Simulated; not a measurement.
# Ge4Yb4In2, PBE: a self-consistent calculation at fixed positions

Program: an electronic-structure code (development build), plane waves with its own PAW datasets. The cell is a known structure type with other elements put in, at an estimated volume. It was generated, and needn't be a real material.

## Input

Lengths are in Å, energies in eV and positions fractional. Keys for the starting density, mixing and convergence are left out.

```yaml
crystal:
  lattice:
    - [7.18407743, 0.0, 0.0]
    - [0.0, 7.18407743, 0.0]
    - [0.0, 0.0, 4.14493289]
  atoms:
    - { symbol: Ge, position: [0.38086, 0.88086, 0.0] }
    - { symbol: Ge, position: [0.11914, 0.38086, 0.0] }
    - { symbol: Ge, position: [0.61914, 0.11914, 0.0] }
    - { symbol: Ge, position: [0.88086, 0.61914, 0.0] }
    - { symbol: Yb, position: [0.17894, 0.67894, 0.5] }
    - { symbol: Yb, position: [0.32106, 0.17894, 0.5] }
    - { symbol: Yb, position: [0.82106, 0.32106, 0.5] }
    - { symbol: Yb, position: [0.67894, 0.82106, 0.5] }
    - { symbol: In, position: [0.0, 0.0, 0.0] }
    - { symbol: In, position: [0.5, 0.5, 0.0] }
kpoints:
  mp_grid: { grid: [3, 3, 4], shift: [0.0, 0.0, 0.0] }
magnetization:
  spin_polarized: true
scf:
  occupations: { method: fermi_dirac, width: 0.1027 }
hamiltonian:
  pseudopotentials: { kind: paw }
  xc: pbe
basis:
  ecutwfc: 420
```

## Result

- Free energy: -83561.3726 eV per cell, -8356.1373 eV per atom (its zero depends on the PAW datasets)
- Energy extrapolated to zero smearing: -83561.1322 eV per cell
- Valence electrons: 178
- k-points at the start of the run: 9
- Spin: collinear, with every site's spin moment under 0.01 μB

Electrons near each atom are the smooth valence density's integral over a sphere (radii in Å: Ge 1.40, Yb 1.40, In 1.40). The spheres may overlap, only waves up to 11 Å⁻¹ are summed, and the values aren't ionic charges.

| Atom | Electrons |
|---|---|
| Ge 1 | 13.16 |
| Ge 2 | 13.16 |
| Ge 3 | 13.16 |
| Ge 4 | 13.16 |
| Yb 5 | 22.12 |
| Yb 6 | 22.12 |
| Yb 7 | 22.12 |
| Yb 8 | 22.12 |
| In 9 | 11.45 |
| In 10 | 11.45 |

Long-wave Fourier components of the smooth valence density, as its integral over the cell times exp(-iG·r), in electrons:

| h k l | d, Å | Re | Im |
|---|---|---|---|
| 1 1 0 | 5.080 | -20.3 | 0.00 |
| 1 -1 0 | 5.080 | -20.3 | 0.00 |
| 0 0 1 | 4.145 | -12.7 | 0.00 |
| 0 2 0 | 3.592 | -24.8 | 0.00 |
| 2 0 0 | 3.592 | -24.8 | 0.00 |
| 1 2 0 | 3.213 | -20.4 | 0.00 |
| 1 -2 0 | 3.213 | 20.4 | 0.00 |
| 2 1 0 | 3.213 | 20.4 | 0.00 |
| 2 -1 0 | 3.213 | -20.4 | 0.00 |
| 1 1 1 | 3.212 | 7.12 | 0.00 |
| 1 1 -1 | 3.212 | 7.12 | 0.00 |
| 1 -1 1 | 3.212 | 7.12 | 0.00 |
| 1 -1 -1 | 3.212 | 7.12 | 0.00 |
| 0 2 1 | 2.715 | 55.0 | 0.00 |

This state isn't known to be the ground state.
